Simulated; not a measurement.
# SnRb2I6, a composed functional: a self-consistent calculation at fixed positions

Program: an electronic-structure code (development build), plane waves with its own PAW datasets. The cell is a slab in vacuum. It was generated, and needn't be a real material.

## Input

Lengths are in Å, energies in eV and positions fractional. Keys for the starting density, mixing and convergence are left out.

```yaml
crystal:
  lattice:
    - [8.149598, 0.0, 0.0]
    - [3.94754, -7.139973, 0.0]
    - [0.0, 0.0, 21.90970218]
  atoms:
    - { symbol: Sn, position: [0.051092, 0.022816, 0.38795598] }
    - { symbol: Rb, position: [0.35409, 0.39557, 0.45045212] }
    - { symbol: Rb, position: [0.028962, 0.044471, 0.60823686] }
    - { symbol: I, position: [0.364256, 0.887898, 0.46387598] }
    - { symbol: I, position: [0.851957, 0.36898, 0.4617272] }
    - { symbol: I, position: [0.01594, 0.565436, 0.61204402] }
    - { symbol: I, position: [0.48047, 0.100858, 0.60848166] }
    - { symbol: I, position: [0.507137, 0.55284, 0.60735607] }
    - { symbol: I, position: [0.884942, 0.896978, 0.45848644] }
kpoints:
  mp_grid: { grid: [3, 3, 1], shift: [0.0, 0.0, 0.0] }
magnetization:
  spin_polarized: false
scf:
  occupations: { method: fermi_dirac }
  lower_state_search: "off"
hamiltonian:
  pseudopotentials: { kind: paw }
  xc: { exchange: { rpbe: 0.49, slater: 0.51 }, correlation: pbe }
efield:
  axis: 3
  dipole_correction: true
basis:
  ecutwfc: 420
```

## Result

- Free energy: -56766.9708 eV per cell, -6307.4412 eV per atom (its zero depends on the PAW datasets)
- Energy extrapolated to zero smearing: -56766.8538 eV per cell
- Valence electrons: 134
- k-points at the start of the run: 5
- Spin: not polarised

Electrons near each atom are the smooth valence density's integral over a sphere (radii in Å: Sn 1.40, Rb 1.40, I 1.40). The spheres may overlap, only waves up to 11 Å⁻¹ are summed, and the values aren't ionic charges.

| Atom | Electrons |
|---|---|
| Sn 1 | 12.22 |
| Rb 2 | 7.42 |
| Rb 3 | 7.42 |
| I 4 | 15.08 |
| I 5 | 15.06 |
| I 6 | 14.95 |
| I 7 | 14.95 |
| I 8 | 14.94 |
| I 9 | 15.16 |

Long-wave Fourier components of the smooth valence density, as its integral over the cell times exp(-iG·r), in electrons:

| h k l | d, Å | Re | Im |
|---|---|---|---|
| 0 0 1 | 21.910 | -114 | 13.8 |
| 0 0 2 | 10.955 | 63.4 | -15.3 |
| 0 0 3 | 7.303 | -7.54 | 0.01 |
| 0 1 0 | 7.140 | 10.7 | 1.67 |
| 1 0 0 | 7.132 | 9.83 | -2.91 |
| 1 1 0 | 7.024 | 10.7 | -7.54 |
| 0 1 1 | 6.789 | -10.4 | -17.2 |
| 0 1 -1 | 6.789 | -9.13 | 13.3 |
| 1 0 1 | 6.782 | -7.01 | -12.6 |
| 1 0 -1 | 6.782 | -9.57 | 14.9 |
| 1 1 1 | 6.688 | -17.9 | -4.80 |
| 1 1 -1 | 6.688 | -0.88 | 20.1 |
| 0 1 2 | 5.982 | 7.96 | 25.8 |
| 0 1 -2 | 5.982 | 6.81 | -20.5 |

This state isn't known to be the ground state.
